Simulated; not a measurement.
# Sm2V2O8, a composed functional: a self-consistent calculation at fixed positions

Program: an electronic-structure code (development build), plane waves with its own PAW datasets. The cell matches entry 1527826 of the Crystallography Open Database, at 0.975 times its volume per atom.

## Input

Lengths are in Å, energies in eV and positions fractional. Keys for the starting density, mixing and convergence are left out.

```yaml
crystal:
  lattice:
    - [-3.58899578, 3.58899578, 3.15276425]
    - [3.58899578, -3.58899578, 3.15276425]
    - [3.58899578, 3.58899578, -3.15276425]
  atoms:
    - { symbol: Sm, position: [0.0, 0.0, 0.0] }
    - { symbol: Sm, position: [0.75, 0.25, 0.5] }
    - { symbol: V, position: [0.5, 0.5, 0.0] }
    - { symbol: V, position: [0.25, 0.75, 0.5] }
    - { symbol: O, position: [0.54, 0.35, 0.19] }
    - { symbol: O, position: [0.1, 0.41, 0.31] }
    - { symbol: O, position: [0.16, 0.35, 0.81] }
    - { symbol: O, position: [0.1, 0.79, 0.69] }
    - { symbol: O, position: [0.21, 0.9, 0.31] }
    - { symbol: O, position: [0.65, 0.46, 0.81] }
    - { symbol: O, position: [0.59, 0.9, 0.69] }
    - { symbol: O, position: [0.65, 0.84, 0.19] }
kpoints:
  mp_grid: { grid: [4, 4, 4], shift: [0.0, 0.0, 0.0] }
magnetization:
  spin_polarized: false
scf:
  occupations: { method: cold, width: 0.0366 }
  lower_state_search: "off"
hamiltonian:
  pseudopotentials: { kind: paw }
  xc: { exchange: { slater: 0.57, b88: 0.43 }, correlation: lda }
basis:
  ecutwfc: 420
```

## Result

- Free energy: -26662.1219 eV per cell, -2221.8435 eV per atom (its zero depends on the PAW datasets)
- Energy extrapolated to zero smearing: -26662.1186 eV per cell
- Valence electrons: 106
- k-points at the start of the run: 13
- Spin: not polarised

Electrons near each atom are the smooth valence density's integral over a sphere (radii in Å: Sm 1.40, V 1.40, O 0.95). The spheres may overlap, only waves up to 11 Å⁻¹ are summed, and the values aren't ionic charges.

| Atom | Electrons |
|---|---|
| Sm 1 | 13.67 |
| Sm 2 | 13.67 |
| V 3 | 15.66 |
| V 4 | 15.66 |
| O 5 | 5.77 |
| O 6 | 5.77 |
| O 7 | 5.77 |
| O 8 | 5.77 |
| O 9 | 5.77 |
| O 10 | 5.77 |
| O 11 | 5.77 |
| O 12 | 5.77 |

Long-wave Fourier components of the smooth valence density, as its integral over the cell times exp(-iG·r), in electrons:

| h k l | d, Å | Re | Im |
|---|---|---|---|
| 0 1 0 | 4.737 | -1.68 | 1.68 |
| 0 1 -1 | 4.737 | -1.68 | -1.68 |
| 1 0 0 | 4.737 | -1.68 | -1.68 |
| 1 0 -1 | 4.737 | -1.68 | 1.68 |
| 1 -1 1 | 3.589 | 43.6 | 0.00 |
| 1 -1 -1 | 3.589 | 43.6 | 0.00 |
| 0 1 1 | 2.861 | -5.57 | -5.57 |
| 0 1 -2 | 2.861 | -5.57 | 5.57 |
| 1 0 1 | 2.861 | -5.57 | 5.57 |
| 1 0 -2 | 2.861 | -5.57 | -5.57 |
| 1 -2 0 | 2.861 | -5.57 | 5.57 |
| 1 -2 1 | 2.861 | -5.57 | -5.57 |
| 2 -1 0 | 2.861 | -5.57 | 5.57 |
| 2 -1 -1 | 2.861 | -5.57 | -5.57 |

A later search on this cell and these settings reached a state 3.7 meV per atom lower, so the state above isn't the ground state.
